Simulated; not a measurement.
# Ni7GeSi2Tb2, r2SCAN: a self-consistent calculation at fixed positions

Program: an electronic-structure code (development build), plane waves with its own PAW datasets. The cell is a crystal's, with a point defect. It was generated, and needn't be a real material.

## Input

Lengths are in Å, energies in eV and positions fractional. Keys for the starting density, mixing and convergence are left out.

```yaml
crystal:
  lattice:
    - [5.415024, -0.010471, -0.004483]
    - [-2.71658, 4.483332, 0.016265]
    - [-0.006262, 0.022619, 7.32206]
  atoms:
    - { symbol: Ni, position: [0.530958, 0.033819, 0.20548] }
    - { symbol: Ni, position: [0.493023, 0.487298, 0.198977] }
    - { symbol: Ge, position: [0.012005, 0.494578, 0.214808] }
    - { symbol: Ni, position: [0.997213, 0.508934, 0.774468] }
    - { symbol: Ni, position: [0.495497, 0.513733, 0.793787] }
    - { symbol: Ni, position: [0.481525, 0.990663, 0.807967] }
    - { symbol: Ni, position: [0.332096, 0.666957, 0.51436] }
    - { symbol: Ni, position: [0.680658, 0.3153, 0.481009] }
    - { symbol: Si, position: [0.330438, 0.670747, 0.997181] }
    - { symbol: Si, position: [0.663752, 0.303106, 0.026868] }
    - { symbol: Tb, position: [0.019474, 0.02683, 0.509059] }
    - { symbol: Tb, position: [0.010031, 0.018005, 0.002501] }
kpoints:
  mp_grid: { grid: [4, 4, 3], shift: [0.0, 0.0, 0.5] }
magnetization:
  spin_polarized: false
scf:
  occupations: { method: fermi_dirac, width: 0.0194 }
  lower_state_search: standard
hamiltonian:
  pseudopotentials: { kind: paw }
  xc: r2scan
basis:
  ecutwfc: 500
```

## Result

- Free energy: -66400.7089 eV per cell, -5533.3924 eV per atom (its zero depends on the PAW datasets)
- Energy extrapolated to zero smearing: -66400.7021 eV per cell
- Valence electrons: 186
- k-points at the start of the run: 26
- Spin: not polarised

Electrons near each atom are the smooth valence density's integral over a sphere (radii in Å: Ni 1.38, Ge 1.40, Si 1.40, Tb 1.40). The spheres may overlap, only waves up to 11 Å⁻¹ are summed, and the values aren't ionic charges.

| Atom | Electrons |
|---|---|
| Ni 1 | 18.46 |
| Ni 2 | 18.10 |
| Ge 3 | 13.65 |
| Ni 4 | 17.84 |
| Ni 5 | 17.85 |
| Ni 6 | 18.18 |
| Ni 7 | 17.50 |
| Ni 8 | 17.52 |
| Si 9 | 4.86 |
| Si 10 | 5.67 |
| Tb 11 | 16.65 |
| Tb 12 | 16.92 |

Long-wave Fourier components of the smooth valence density, as its integral over the cell times exp(-iG·r), in electrons:

| h k l | d, Å | Re | Im |
|---|---|---|---|
| 0 0 1 | 7.322 | -1.18 | 3.73 |
| 1 -1 0 | 4.642 | -19.3 | 3.59 |
| 1 0 0 | 4.626 | -22.9 | -2.76 |
| 0 1 0 | 4.478 | -14.6 | -6.94 |
| 1 -1 -1 | 3.929 | 12.3 | 0.96 |
| 1 0 1 | 3.914 | 4.76 | 5.03 |
| 1 -1 1 | 3.912 | 7.82 | -3.98 |
| 1 0 -1 | 3.908 | -8.08 | -5.14 |
| 0 1 1 | 3.831 | -2.53 | -3.04 |
| 0 1 -1 | 3.810 | 18.6 | 4.64 |
| 0 0 2 | 3.661 | -13.1 | -0.88 |
| 1 -1 -2 | 2.881 | 22.2 | 7.88 |
| 1 0 2 | 2.873 | 28.2 | -4.04 |
| 1 0 -2 | 2.868 | 34.0 | 0.80 |

This state isn't known to be the ground state.
